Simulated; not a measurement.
# Cs2I2Ag2Br2, a composed functional: a self-consistent calculation at fixed positions

Program: an electronic-structure code (development build), plane waves with its own PAW datasets. The cell is a known structure type with other elements put in, at an estimated volume. It was generated, and needn't be a real material.

## Input

Lengths are in Å, energies in eV and positions fractional. Keys for the starting density, mixing and convergence are left out.

```yaml
crystal:
  lattice:
    - [4.841207, 0.0, 0.0]
    - [2.420604, -7.84697, 0.0]
    - [0.0, 0.0, -7.654237]
  atoms:
    - { symbol: Cs, position: [0.39647, 0.20706, 0.25] }
    - { symbol: Cs, position: [0.60353, 0.79294, 0.75] }
    - { symbol: I, position: [0.29755, 0.4049, 0.75] }
    - { symbol: I, position: [0.70245, 0.5951, 0.25] }
    - { symbol: Ag, position: [0.88317, 0.23366, 0.75] }
    - { symbol: Ag, position: [0.11683, 0.76634, 0.25] }
    - { symbol: Br, position: [0.0, 0.0, 0.5] }
    - { symbol: Br, position: [0.0, 0.0, 0.0] }
kpoints:
  mp_grid: { grid: [4, 3, 3], shift: [0.5, 0.5, 0.5] }
magnetization:
  spin_polarized: false
scf:
  occupations: { method: fermi_dirac, width: 0.0451 }
  lower_state_search: "off"
hamiltonian:
  pseudopotentials: { kind: paw }
  xc: { exchange: pbe, correlation: none }
basis:
  ecutwfc: 420
```

## Result

- Free energy: -46574.3520 eV per cell, -5821.7940 eV per atom (its zero depends on the PAW datasets)
- Energy extrapolated to zero smearing: -46574.3520 eV per cell
- Valence electrons: 104
- k-points at the start of the run: 12
- Spin: not polarised

Electrons near each atom are the smooth valence density's integral over a sphere (radii in Å: Cs 1.40, I 1.40, Ag 1.40, Br 1.40). The spheres may overlap, only waves up to 11 Å⁻¹ are summed, and the values aren't ionic charges.

| Atom | Electrons |
|---|---|
| Cs 1 | 6.68 |
| Cs 2 | 6.68 |
| I 3 | 15.12 |
| I 4 | 15.12 |
| Ag 5 | 18.03 |
| Ag 6 | 18.03 |
| Br 7 | 6.17 |
| Br 8 | 6.17 |

Long-wave Fourier components of the smooth valence density, as its integral over the cell times exp(-iG·r), in electrons:

| h k l | d, Å | Re | Im |
|---|---|---|---|
| 0 1 0 | 7.847 | -5.83 | 0.00 |
| 0 1 1 | 5.479 | 37.1 | 0.00 |
| 0 1 -1 | 5.479 | -37.1 | 0.00 |
| 1 0 0 | 4.626 | 16.7 | 0.00 |
| 1 1 0 | 4.626 | 16.7 | 0.00 |
| 1 0 1 | 3.959 | -1.74 | 0.00 |
| 1 0 -1 | 3.959 | 1.74 | 0.00 |
| 1 1 1 | 3.959 | 1.74 | 0.00 |
| 1 1 -1 | 3.959 | -1.74 | 0.00 |
| 0 2 0 | 3.924 | -19.2 | 0.00 |
| 0 0 2 | 3.827 | -53.8 | 0.00 |
| 1 2 0 | 3.553 | 11.9 | 0.00 |
| 1 -1 0 | 3.553 | 11.9 | 0.00 |
| 0 2 1 | 3.491 | -19.6 | 0.00 |

This state isn't known to be the ground state.
